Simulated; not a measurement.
# Co2S8Y4, a composed functional: a self-consistent calculation at fixed positions

Program: an electronic-structure code (development build), plane waves with its own PAW datasets. The cell is a known structure type with other elements put in, at an estimated volume. It was generated, and needn't be a real material.

## Input

Lengths are in Å, energies in eV and positions fractional. Keys for the starting density, mixing and convergence are left out.

```yaml
crystal:
  lattice:
    - [0.0, 5.41178348, 5.41178348]
    - [5.41178348, 0.0, 5.41178348]
    - [5.41178348, 5.41178348, 0.0]
  atoms:
    - { symbol: Co, position: [0.125, 0.125, 0.125] }
    - { symbol: Co, position: [0.875, 0.875, 0.875] }
    - { symbol: S, position: [0.2554, 0.2554, 0.2554] }
    - { symbol: S, position: [0.2662, 0.7446, 0.7446] }
    - { symbol: S, position: [0.2554, 0.2554, 0.7338] }
    - { symbol: S, position: [0.7446, 0.2662, 0.7446] }
    - { symbol: S, position: [0.7338, 0.2554, 0.2554] }
    - { symbol: S, position: [0.7446, 0.7446, 0.7446] }
    - { symbol: S, position: [0.2554, 0.7338, 0.2554] }
    - { symbol: S, position: [0.7446, 0.7446, 0.2662] }
    - { symbol: "Y", position: [0.5, 0.5, 0.5] }
    - { symbol: "Y", position: [0.0, 0.5, 0.5] }
    - { symbol: "Y", position: [0.5, 0.5, 0.0] }
    - { symbol: "Y", position: [0.5, 0.0, 0.5] }
kpoints:
  mp_grid: { grid: [3, 3, 3], shift: [0.0, 0.0, 0.0] }
magnetization:
  spin_polarized: false
scf:
  occupations: { method: gaussian, width: 0.041 }
  lower_state_search: "off"
hamiltonian:
  pseudopotentials: { kind: paw }
  xc: { exchange: pbe, correlation: lyp }
basis:
  ecutwfc: 420
```

## Result

- Free energy: -32887.0077 eV per cell, -2349.0720 eV per atom (its zero depends on the PAW datasets)
- Energy extrapolated to zero smearing: -32886.9959 eV per cell
- Valence electrons: 126
- k-points at the start of the run: 4
- Spin: not polarised

Electrons near each atom are the smooth valence density's integral over a sphere (radii in Å: Co 1.39, S 1.32, Y 1.40). The spheres may overlap, only waves up to 11 Å⁻¹ are summed, and the values aren't ionic charges.

| Atom | Electrons |
|---|---|
| Co 1 | 16.15 |
| Co 2 | 16.15 |
| S 3 | 5.46 |
| S 4 | 5.46 |
| S 5 | 5.46 |
| S 6 | 5.46 |
| S 7 | 5.46 |
| S 8 | 5.46 |
| S 9 | 5.46 |
| S 10 | 5.46 |
| Y 11 | 9.00 |
| Y 12 | 9.00 |
| Y 13 | 9.00 |
| Y 14 | 9.00 |

Long-wave Fourier components of the smooth valence density, as its integral over the cell times exp(-iG·r), in electrons:

| h k l | d, Å | Re | Im |
|---|---|---|---|
| 0 0 1 | 6.249 | 2.32 | 0.00 |
| 0 1 0 | 6.249 | 2.32 | 0.00 |
| 1 0 0 | 6.249 | 2.32 | 0.00 |
| 1 1 1 | 6.249 | -2.32 | 0.00 |
| 0 1 -1 | 3.827 | 27.8 | 0.00 |
| 1 0 -1 | 3.827 | 27.8 | 0.00 |
| 1 1 2 | 3.827 | -27.8 | 0.00 |
| 1 -1 0 | 3.827 | 27.8 | 0.00 |
| 1 2 1 | 3.827 | -27.8 | 0.00 |
| 2 1 1 | 3.827 | -27.8 | 0.00 |
| 1 1 -1 | 3.263 | 29.4 | 0.00 |
| 1 2 0 | 3.263 | -29.4 | 0.00 |
| 2 1 0 | 3.263 | -29.4 | 0.00 |
| 2 2 1 | 3.263 | -29.4 | 0.00 |

This state isn't known to be the ground state.
